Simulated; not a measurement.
# Pb2Cl2F2, LDA with spin-orbit coupling: a self-consistent calculation at fixed positions

Program: an electronic-structure code (development build), plane waves with its own PAW datasets. The cell is strained, with displaced atoms. It was generated, and needn't be a real material.

## Input

Lengths are in Å, energies in eV and positions fractional. Keys for the starting density, mixing and convergence are left out.

```yaml
crystal:
  lattice:
    - [4.119446, 0.027699, 0.027226]
    - [0.027699, 4.099225, -0.037957]
    - [0.047995, -0.066913, 7.235308]
  atoms:
    - { symbol: Pb, position: [0.998114, 0.507655, 0.204658] }
    - { symbol: Pb, position: [0.503606, 0.013484, 0.800569] }
    - { symbol: Cl, position: [0.99357, 0.501373, 0.653536] }
    - { symbol: Cl, position: [0.508783, 0.011087, 0.352942] }
    - { symbol: F, position: [0.504179, 0.500928, 0.0096] }
    - { symbol: F, position: [0.996597, 0.998185, 0.00142] }
kpoints:
  mp_grid: { grid: [5, 5, 3], shift: [0.0, 0.0, 0.5] }
magnetization:
  noncollinear: true
  spin_orbit: true
scf:
  occupations: { method: methfessel_paxton, width: 0.0695 }
hamiltonian:
  pseudopotentials: { kind: paw_fr }
  xc: lda
basis:
  ecutwfc: 420
```

## Result

- Free energy: -26958.4581 eV per cell, -4493.0764 eV per atom (its zero depends on the PAW datasets)
- Energy extrapolated to zero smearing: -26958.4581 eV per cell
- Valence electrons: 56
- k-points at the start of the run: 38
- Spin: spinor wavefunctions, with every site's spin moment under 0.01 μB

Electrons near each atom are the smooth valence density's integral over a sphere (radii in Å: Pb 1.40, Cl 1.28, F 0.96). The spheres may overlap, only waves up to 11 Å⁻¹ are summed, and the values aren't ionic charges.

| Atom | Electrons |
|---|---|
| Pb 1 | 11.77 |
| Pb 2 | 11.76 |
| Cl 3 | 6.14 |
| Cl 4 | 6.14 |
| F 5 | 6.64 |
| F 6 | 6.64 |

Long-wave Fourier components of the smooth valence density, as its integral over the cell times exp(-iG·r), in electrons:

| h k l | d, Å | Re | Im |
|---|---|---|---|
| 0 0 1 | 7.234 | 13.3 | -0.44 |
| 1 0 0 | 4.119 | 0.01 | 1.09 |
| 0 1 0 | 4.098 | -0.03 | -0.53 |
| 0 0 2 | 3.617 | -5.34 | -0.23 |
| 1 0 1 | 3.600 | -0.15 | -9.14 |
| 0 1 -1 | 3.595 | -0.68 | -9.68 |
| 1 0 -1 | 3.559 | -0.09 | 9.32 |
| 0 1 1 | 3.538 | 0.95 | 9.90 |
| 1 1 0 | 2.925 | -10.4 | 1.35 |
| 1 -1 0 | 2.886 | -10.2 | -1.13 |
| 0 1 -2 | 2.737 | -0.20 | -13.5 |
| 1 0 2 | 2.736 | -0.53 | -12.8 |
| 1 1 -1 | 2.716 | 9.92 | 0.47 |
| 1 1 1 | 2.708 | 9.76 | -0.22 |

This state isn't known to be the ground state.
